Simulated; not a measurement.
# Cu2Rh4BrS7, PBE: a self-consistent calculation at fixed positions

Program: an electronic-structure code (development build), plane waves with its own PAW datasets. The cell is a crystal's, with a point defect. It was generated, and needn't be a real material.

## Input

Lengths are in Å, energies in eV and positions fractional. Keys for the starting density, mixing and convergence are left out.

```yaml
crystal:
  lattice:
    - [0.008081, 4.743964, 4.604155]
    - [5.110199, -0.275458, 4.887694]
    - [4.99132, 4.908624, -0.156579]
  atoms:
    - { symbol: Cu, position: [0.010098, 0.989861, 0.005961] }
    - { symbol: Cu, position: [0.253075, 0.250324, 0.254907] }
    - { symbol: Rh, position: [0.610459, 0.632983, 0.628805] }
    - { symbol: Rh, position: [0.129754, 0.617559, 0.626945] }
    - { symbol: Rh, position: [0.62028, 0.646454, 0.116816] }
    - { symbol: Rh, position: [0.622574, 0.119791, 0.615243] }
    - { symbol: Br, position: [0.39568, 0.371719, 0.385589] }
    - { symbol: S, position: [0.396306, 0.870455, 0.863986] }
    - { symbol: S, position: [0.37082, 0.39015, 0.845587] }
    - { symbol: S, position: [0.876579, 0.389031, 0.851198] }
    - { symbol: S, position: [0.839578, 0.382068, 0.391256] }
    - { symbol: S, position: [0.879196, 0.846613, 0.874597] }
    - { symbol: S, position: [0.388013, 0.841659, 0.391108] }
    - { symbol: S, position: [0.85725, 0.870389, 0.406737] }
kpoints:
  mp_grid: { grid: [3, 3, 3], shift: [0.0, 0.0, 0.5] }
magnetization:
  spin_polarized: false
scf:
  occupations: { method: fermi_dirac }
  lower_state_search: "off"
hamiltonian:
  pseudopotentials: { kind: paw }
  xc: pbe
basis:
  ecutwfc: 420
```

## Result

- Free energy: -47963.6826 eV per cell, -3425.9773 eV per atom (its zero depends on the PAW datasets)
- Energy extrapolated to zero smearing: -47963.5843 eV per cell
- Valence electrons: 155
- k-points at the start of the run: 14
- Spin: not polarised

Electrons near each atom are the smooth valence density's integral over a sphere (radii in Å: Cu 1.40, Rh 1.40, Br 1.40, S 1.32). The spheres may overlap, only waves up to 11 Å⁻¹ are summed, and the values aren't ionic charges.

| Atom | Electrons |
|---|---|
| Cu 1 | 18.85 |
| Cu 2 | 18.77 |
| Rh 3 | 16.57 |
| Rh 4 | 16.62 |
| Rh 5 | 16.51 |
| Rh 6 | 16.61 |
| Br 7 | 6.58 |
| S 8 | 5.61 |
| S 9 | 5.49 |
| S 10 | 5.40 |
| S 11 | 5.44 |
| S 12 | 5.49 |
| S 13 | 5.53 |
| S 14 | 5.50 |

Long-wave Fourier components of the smooth valence density, as its integral over the cell times exp(-iG·r), in electrons:

| h k l | d, Å | Re | Im |
|---|---|---|---|
| 0 1 0 | 5.970 | -4.48 | 7.98 |
| 0 0 1 | 5.785 | -7.11 | 5.62 |
| 1 1 1 | 5.536 | -3.52 | -6.80 |
| 1 0 0 | 5.520 | -7.86 | 2.12 |
| 0 1 1 | 5.045 | -0.67 | 1.42 |
| 1 0 1 | 4.948 | 3.45 | -0.44 |
| 1 1 0 | 4.809 | -1.80 | 0.90 |
| 0 1 -1 | 3.614 | 32.0 | 5.95 |
| 1 -1 0 | 3.569 | 31.2 | 2.42 |
| 1 2 1 | 3.524 | 30.9 | -4.52 |
| 1 1 2 | 3.497 | 30.7 | 0.25 |
| 1 0 -1 | 3.439 | 31.2 | -0.53 |
| 2 1 1 | 3.304 | 30.2 | -1.66 |
| 0 2 1 | 3.088 | 27.6 | 32.8 |

This state isn't known to be the ground state.
